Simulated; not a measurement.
# PdCrSe2, r2SCAN: a self-consistent calculation at fixed positions

Program: an electronic-structure code (development build), plane waves with its own PAW datasets. The cell is a known structure type with other elements put in, at an estimated volume. It was generated, and needn't be a real material.

## Input

Lengths are in Å, energies in eV and positions fractional. Keys for the starting density, mixing and convergence are left out.

```yaml
crystal:
  lattice:
    - [1.797516, 3.113389, 0.0]
    - [-1.797516, 3.113389, 0.0]
    - [-1.797516, 1.037793, 6.828009]
  atoms:
    - { symbol: Pd, position: [0.1518, 0.6964, 0.4554] }
    - { symbol: Cr, position: [0.0, 0.0, 0.0] }
    - { symbol: Se, position: [0.2694, 0.4612, 0.8082] }
    - { symbol: Se, position: [0.7335, 0.533, 0.2005] }
kpoints:
  mp_grid: { grid: [6, 6, 3], shift: [0.0, 0.5, 0.0] }
magnetization:
  spin_polarized: false
scf:
  occupations: { method: fermi_dirac }
  lower_state_search: "off"
hamiltonian:
  pseudopotentials: { kind: paw }
  xc: r2scan
basis:
  ecutwfc: 500
```

## Result

- Free energy: -21324.8977 eV per cell, -5331.2244 eV per atom (its zero depends on the PAW datasets)
- Energy extrapolated to zero smearing: -21324.7940 eV per cell
- Valence electrons: 64
- k-points at the start of the run: 33
- Spin: not polarised

Electrons near each atom are the smooth valence density's integral over a sphere (radii in Å: Pd 1.40, Cr 1.40, Se 1.40). The spheres may overlap, only waves up to 11 Å⁻¹ are summed, and the values aren't ionic charges.

| Atom | Electrons |
|---|---|
| Pd 1 | 17.20 |
| Cr 2 | 13.53 |
| Se 3 | 15.24 |
| Se 4 | 15.19 |

Long-wave Fourier components of the smooth valence density, as its integral over the cell times exp(-iG·r), in electrons:

| h k l | d, Å | Re | Im |
|---|---|---|---|
| 0 0 1 | 6.828 | 6.68 | -4.77 |
| 0 0 2 | 3.414 | 2.72 | 7.79 |
| 0 1 1 | 3.078 | 13.9 | -9.68 |
| 1 0 0 | 3.078 | 13.9 | -9.68 |
| 1 1 0 | 3.078 | 13.9 | 9.68 |
| 0 1 0 | 2.979 | -15.6 | 10.5 |
| 1 0 -1 | 2.979 | -15.6 | 10.5 |
| 1 1 1 | 2.979 | -15.6 | -10.5 |
| 0 1 2 | 2.660 | 18.3 | 5.92 |
| 1 0 1 | 2.660 | 18.3 | 5.92 |
| 1 1 -1 | 2.660 | 18.3 | -5.92 |
| 0 1 -1 | 2.479 | -1.48 | -10.2 |
| 1 1 2 | 2.479 | -1.48 | 10.2 |
| 1 0 -2 | 2.479 | -1.48 | -10.2 |

This state isn't known to be the ground state.
